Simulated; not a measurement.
# Ru2Y4Ge4, a composed functional: a self-consistent calculation at fixed positions

Program: an electronic-structure code (development build), plane waves with its own PAW datasets. The cell is a known structure type with other elements put in, then strained and with its atoms displaced. It was generated, and needn't be a real material.

## Input

Lengths are in Å, energies in eV and positions fractional. Keys for the starting density, mixing and convergence are left out.

```yaml
crystal:
  lattice:
    - [0.015382, -0.014259, 4.335439]
    - [0.583378, -9.098121, -2.136003]
    - [5.464617, -0.083645, 2.187292]
  atoms:
    - { symbol: Ru, position: [0.834873, 0.633397, 0.923163] }
    - { symbol: Ru, position: [0.16408, 0.370606, 0.082948] }
    - { symbol: "Y", position: [0.79711, 0.318571, 0.671408] }
    - { symbol: "Y", position: [0.171649, 0.669427, 0.333173] }
    - { symbol: Ge, position: [0.575748, 0.423082, 0.276887] }
    - { symbol: Ge, position: [0.442601, 0.581515, 0.717575] }
    - { symbol: "Y", position: [0.560739, 0.888332, 0.741784] }
    - { symbol: "Y", position: [0.409585, 0.11603, 0.279712] }
    - { symbol: Ge, position: [0.857754, 0.878293, 0.142061] }
    - { symbol: Ge, position: [0.148328, 0.134745, 0.877816] }
kpoints:
  mp_grid: { grid: [3, 1, 2], shift: [0, 0, 0] }
magnetization:
  spin_polarized: false
scf:
  occupations: { method: fermi_dirac }
hamiltonian:
  pseudopotentials: { kind: paw }
  xc:
    exchange: pbe
    correlation: pbe
    exx: { coeff: 0.191, omega: 0.262 }
basis:
  ecutwfc: 420
```

## Result

The hybrid ran on the mesh above. Its free energy and density were then corrected to a 5×2×4 mesh, by adding the change that a PBE run showed between the two meshes.

- Free energy: -44352.8080 eV per cell, -4435.2808 eV per atom (its zero depends on the PAW datasets)
- Valence electrons: 132
- k-points at the start of the run: 4
- Spin: not polarised

Electrons near each atom are the smooth valence density's integral over a sphere (radii in Å: Ru 1.40, Y 1.40, Ge 1.40). The spheres may overlap, only waves up to 11 Å⁻¹ are summed, and the values aren't ionic charges.

| Atom | Electrons |
|---|---|
| Ru 1 | 15.17 |
| Ru 2 | 15.21 |
| Y 3 | 8.86 |
| Y 4 | 8.85 |
| Ge 5 | 13.21 |
| Ge 6 | 13.17 |
| Y 7 | 8.80 |
| Y 8 | 8.83 |
| Ge 9 | 13.04 |
| Ge 10 | 13.11 |

Long-wave Fourier components of the smooth valence density, as its integral over the cell times exp(-iG·r), in electrons:

| h k l | d, Å | Re | Im |
|---|---|---|---|
| 0 1 0 | 9.096 | -19.4 | -0.70 |
| 0 0 1 | 5.440 | 25.9 | -1.33 |
| 0 1 1 | 4.840 | -4.27 | -0.38 |
| 0 2 0 | 4.548 | 2.67 | -0.98 |
| 0 1 -1 | 4.515 | 7.18 | -0.52 |
| 1 0 1 | 3.970 | 17.2 | -3.63 |
| 1 -1 0 | 3.943 | 23.7 | -1.37 |
| 1 -1 1 | 3.912 | 9.36 | -0.36 |
| 1 0 0 | 3.905 | -1.38 | 0.34 |
| 0 2 1 | 3.633 | 21.9 | -1.91 |
| 1 1 1 | 3.416 | 2.77 | -0.48 |
| 1 -2 0 | 3.386 | 3.36 | 1.15 |
| 0 2 -1 | 3.361 | -23.7 | 2.80 |
| 1 1 0 | 3.314 | -7.15 | -0.95 |

This state isn't known to be the ground state.
